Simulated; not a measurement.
# La2Ni2As2O2, r2SCAN +U: a self-consistent calculation at fixed positions

Program: an electronic-structure code (development build), plane waves with its own PAW datasets. The cell is a known structure type with other elements put in, at an estimated volume. It was generated, and needn't be a real material.

## Input

Lengths are in Å, energies in eV and positions fractional. Keys for the starting density, mixing and convergence are left out.

```yaml
crystal:
  lattice:
    - [4.06845004, 0.0, 0.0]
    - [0.0, 4.06845004, 0.0]
    - [0.0, 0.0, 8.81264034]
  atoms:
    - { symbol: La, position: [0.25, 0.25, 0.14154] }
    - { symbol: La, position: [0.75, 0.75, 0.85846] }
    - { symbol: Ni, position: [0.75, 0.25, 0.5], spin: 2.0 }
    - { symbol: Ni, position: [0.25, 0.75, 0.5], spin: 2.0 }
    - { symbol: As, position: [0.25, 0.25, 0.6512] }
    - { symbol: As, position: [0.75, 0.75, 0.3488] }
    - { symbol: O, position: [0.75, 0.25, 0.0] }
    - { symbol: O, position: [0.25, 0.75, 0.0] }
kpoints:
  mp_grid: { grid: [5, 5, 2], shift: [0.5, 0.5, 0.0] }
magnetization:
  spin_polarized: true
scf:
  occupations: { method: fermi_dirac, width: 0.0848 }
hamiltonian:
  pseudopotentials: { kind: paw }
  xc: r2scan
  hubbard:
    projectors: all-electron-ortho-atomic
    sites: [{ species: Ni, l: d, u_eff: 6.45 }]
basis:
  ecutwfc: 500
```

## Result

- Free energy: -35092.7229 eV per cell, -4386.5904 eV per atom (its zero depends on the PAW datasets)
- Energy extrapolated to zero smearing: -35092.7008 eV per cell
- Valence electrons: 100
- k-points at the start of the run: 26 (the crystal's symmetry wasn't imposed)
- Spin: collinear
- Total spin moment of the cell: about 1.9 μB

Electrons near each atom are the smooth valence density's integral over a sphere (radii in Å: La 1.40, Ni 1.38, As 1.40, O 0.95). The spheres may overlap, only waves up to 11 Å⁻¹ are summed, and the values aren't ionic charges. The spin moments are the program's own, from other spheres that don't overlap.

| Atom | Electrons | Spin moment, μB |
|---|---|---|
| La 1 | 8.25 | 0.00 |
| La 2 | 8.25 | 0.00 |
| Ni 3 | 17.58 | 0.97 |
| Ni 4 | 17.58 | 0.97 |
| As 5 | 14.23 | -0.05 |
| As 6 | 14.23 | -0.05 |
| O 7 | 5.74 | 0.00 |
| O 8 | 5.74 | 0.00 |

Long-wave Fourier components of the smooth valence density, as its integral over the cell times exp(-iG·r), in electrons:

| h k l | d, Å | Re | Im |
|---|---|---|---|
| 0 0 1 | 8.813 | -27.5 | 0.00 |
| 0 0 2 | 4.406 | 31.4 | 0.00 |
| 0 1 0 | 4.069 | -0.02 | 0.00 |
| 0 1 1 | 3.694 | 10.2 | 0.00 |
| 0 1 -1 | 3.694 | -10.1 | 0.00 |
| 1 0 1 | 3.694 | 10.2 | 0.00 |
| 1 0 -1 | 3.694 | -10.2 | 0.00 |
| 0 1 2 | 2.989 | -26.9 | 0.00 |
| 0 1 -2 | 2.989 | 26.8 | 0.00 |
| 1 0 2 | 2.989 | -26.9 | 0.00 |
| 1 0 -2 | 2.989 | 26.9 | 0.00 |
| 0 0 3 | 2.938 | -5.73 | 0.00 |
| 1 1 0 | 2.877 | 8.59 | 0.00 |
| 1 -1 0 | 2.877 | -8.59 | 0.00 |

This state isn't known to be the ground state.
